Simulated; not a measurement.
# Sn, PBE: a self-consistent calculation at fixed positions

Program: an electronic-structure code (development build), plane waves with its own PAW datasets. The system is an isolated atom, molecule or cluster in a periodic box.

## Input

Lengths are in Å, energies in eV and positions fractional. Keys for the starting density, mixing and convergence are left out.

```yaml
crystal:
  lattice:
    - [5.423832, 0.0, 0.0]
    - [0.0, 6.611936, 0.0]
    - [0.0, 0.0, 8.345214]
  atoms:
    - { symbol: Sn, position: [0.7511, 0.06407, 0.576509] }
kpoints:
  mp_grid: { grid: [1, 1, 1], shift: [0.0, 0.0, 0.0] }
magnetization:
  spin_polarized: false
scf:
  occupations: { method: fermi_dirac }
  lower_state_search: "off"
hamiltonian:
  pseudopotentials: { kind: paw }
  xc: pbe
basis:
  ecutwfc: 420
```

## Result

- Free energy: -6020.6908 eV per cell, -6020.6908 eV per atom (its zero depends on the PAW datasets)
- Energy extrapolated to zero smearing: -6020.5335 eV per cell
- Valence electrons: 14
- k-points at the start of the run: 1
- Spin: not polarised

Electrons near each atom are the smooth valence density's integral over a sphere (radii in Å: Sn 1.40). The spheres may overlap, only waves up to 11 Å⁻¹ are summed, and the values aren't ionic charges.

| Atom | Electrons |
|---|---|
| Sn 1 | 11.95 |

Long-wave Fourier components of the smooth valence density, as its integral over the cell times exp(-iG·r), in electrons:

| h k l | d, Å | Re | Im |
|---|---|---|---|
| 0 0 1 | 8.345 | -11.2 | 5.85 |
| 0 1 0 | 6.612 | 11.1 | -4.74 |
| 1 0 0 | 5.424 | 0.08 | 11.6 |
| 0 1 1 | 5.183 | -7.06 | 8.59 |
| 0 1 -1 | 5.183 | -11.1 | -0.87 |
| 1 0 1 | 4.548 | -5.02 | -9.47 |
| 1 0 -1 | 4.548 | 4.89 | -9.53 |
| 1 1 0 | 4.193 | 4.11 | 9.46 |
| 1 -1 0 | 4.193 | -3.97 | 9.52 |
| 0 0 2 | 4.173 | 5.66 | -8.11 |
| 1 1 1 | 3.747 | -7.47 | -6.05 |
| 1 1 -1 | 3.747 | 0.68 | -9.59 |
| 1 -1 1 | 3.747 | -0.82 | -9.58 |
| 1 -1 -1 | 3.747 | 7.39 | -6.16 |

This state isn't known to be the ground state.
